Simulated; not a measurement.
# TeZr, a composed functional: a self-consistent calculation at fixed positions

Program: an electronic-structure code (development build), plane waves with its own PAW datasets. The cell matches entry 1540993 of the Crystallography Open Database, at 1.014 times its volume per atom.

## Input

Lengths are in Å, energies in eV and positions fractional. Keys for the starting density, mixing and convergence are left out.

```yaml
crystal:
  lattice:
    - [3.77777652, 0.0, 0.0]
    - [-1.88888826, 3.27165494, 0.0]
    - [0.0, 0.0, 3.8782493]
  atoms:
    - { symbol: Te, position: [0.0, 0.0, 0.0] }
    - { symbol: Zr, position: [0.3333, 0.6667, 0.5] }
kpoints:
  mp_grid: { grid: [6, 6, 5], shift: [0.0, 0.0, 0.0] }
magnetization:
  spin_polarized: false
scf:
  occupations: { method: cold, width: 0.0268 }
  lower_state_search: "off"
hamiltonian:
  pseudopotentials: { kind: paw }
  xc: { exchange: { b88: 0.69, pbe: 0.31 }, correlation: lda }
basis:
  ecutwfc: 420
```

## Result

- Free energy: -11293.6927 eV per cell, -5646.8464 eV per atom (its zero depends on the PAW datasets)
- Energy extrapolated to zero smearing: -11293.6927 eV per cell
- Valence electrons: 28
- k-points at the start of the run: 39
- Spin: not polarised

Electrons near each atom are the smooth valence density's integral over a sphere (radii in Å: Te 1.40, Zr 1.40). The spheres may overlap, only waves up to 11 Å⁻¹ are summed, and the values aren't ionic charges.

| Atom | Electrons |
|---|---|
| Te 1 | 14.41 |
| Zr 2 | 10.06 |

Long-wave Fourier components of the smooth valence density, as its integral over the cell times exp(-iG·r), in electrons:

| h k l | d, Å | Re | Im |
|---|---|---|---|
| 0 0 1 | 3.878 | 3.72 | 0.00 |
| 1 0 0 | 3.272 | 6.85 | -5.59 |
| 0 1 0 | 3.272 | 6.85 | 5.59 |
| 1 -1 0 | 3.272 | 6.85 | 5.58 |
| 0 1 1 | 2.501 | 10.2 | -3.99 |
| 0 1 -1 | 2.501 | 10.2 | -3.99 |
| 1 0 1 | 2.501 | 10.2 | 3.99 |
| 1 0 -1 | 2.501 | 10.2 | 3.99 |
| 1 -1 1 | 2.501 | 10.2 | -3.99 |
| 1 -1 -1 | 2.501 | 10.2 | -3.99 |
| 0 0 2 | 1.939 | 8.74 | 0.00 |
| 1 1 0 | 1.889 | 8.37 | 0.00 |
| 2 -1 0 | 1.889 | 8.37 | 0.00 |
| 1 -2 0 | 1.889 | 8.37 | 0.00 |

This state isn't known to be the ground state.
